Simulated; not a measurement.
# Ba2P4Zn4, PBE: a self-consistent calculation at fixed positions

Program: an electronic-structure code (development build), plane waves with its own PAW datasets. The cell is strained, with displaced atoms. It was generated, and needn't be a real material.

## Input

Lengths are in Å, energies in eV and positions fractional. Keys for the starting density, mixing and convergence are left out.

```yaml
crystal:
  lattice:
    - [-1.922775, 2.081436, 6.712056]
    - [3.950611, -0.012522, 0.035725]
    - [-0.025045, 7.682559, 0.187807]
  atoms:
    - { symbol: Ba, position: [0.954039, 0.096516, 0.024182] }
    - { symbol: Ba, position: [0.029478, 0.973706, 0.460544] }
    - { symbol: P, position: [0.734863, 0.409955, 0.315445] }
    - { symbol: P, position: [0.728824, 0.417733, 0.851291] }
    - { symbol: P, position: [0.293628, 0.621434, 0.190034] }
    - { symbol: P, position: [0.28162, 0.690254, 0.69942] }
    - { symbol: Zn, position: [0.50004, 0.287378, 0.655789] }
    - { symbol: Zn, position: [0.512965, 0.213321, 0.090193] }
    - { symbol: Zn, position: [0.500587, 0.807179, 0.907901] }
    - { symbol: Zn, position: [0.465718, 0.725928, 0.371695] }
kpoints:
  mp_grid: { grid: [3, 5, 3], shift: [0.5, 0.0, 0.5] }
magnetization:
  spin_polarized: false
scf:
  occupations: { method: fermi_dirac }
  lower_state_search: "off"
hamiltonian:
  pseudopotentials: { kind: paw }
  xc: pbe
basis:
  ecutwfc: 420
```

## Result

- Free energy: -28201.5848 eV per cell, -2820.1585 eV per atom (its zero depends on the PAW datasets)
- Energy extrapolated to zero smearing: -28201.5826 eV per cell
- Valence electrons: 88
- k-points at the start of the run: 23
- Spin: not polarised

Electrons near each atom are the smooth valence density's integral over a sphere (radii in Å: Ba 1.40, P 1.39, Zn 1.40). The spheres may overlap, only waves up to 11 Å⁻¹ are summed, and the values aren't ionic charges.

| Atom | Electrons |
|---|---|
| Ba 1 | 7.48 |
| Ba 2 | 7.42 |
| P 3 | 4.56 |
| P 4 | 4.94 |
| P 5 | 4.98 |
| P 6 | 4.57 |
| Zn 7 | 11.33 |
| Zn 8 | 12.02 |
| Zn 9 | 11.80 |
| Zn 10 | 11.57 |

Long-wave Fourier components of the smooth valence density, as its integral over the cell times exp(-iG·r), in electrons:

| h k l | d, Å | Re | Im |
|---|---|---|---|
| 0 0 1 | 7.286 | 6.02 | -2.28 |
| 1 0 0 | 6.676 | -31.5 | -0.38 |
| 1 0 1 | 5.955 | -5.60 | 2.16 |
| 1 0 -1 | 4.290 | -4.00 | 8.65 |
| 0 1 0 | 3.807 | 2.90 | -0.57 |
| 1 -1 0 | 3.769 | -2.96 | 1.15 |
| 1 0 2 | 3.736 | 1.54 | 2.99 |
| 0 0 2 | 3.643 | 5.67 | 2.71 |
| 1 -1 1 | 3.495 | -1.59 | 3.18 |
| 0 1 1 | 3.490 | 8.58 | -5.85 |
| 2 0 1 | 3.483 | 5.98 | 0.29 |
| 2 0 0 | 3.338 | 33.3 | 4.02 |
| 0 1 -1 | 3.269 | 1.60 | -4.06 |
| 1 -1 -1 | 3.218 | -11.7 | 2.61 |

This state isn't known to be the ground state.
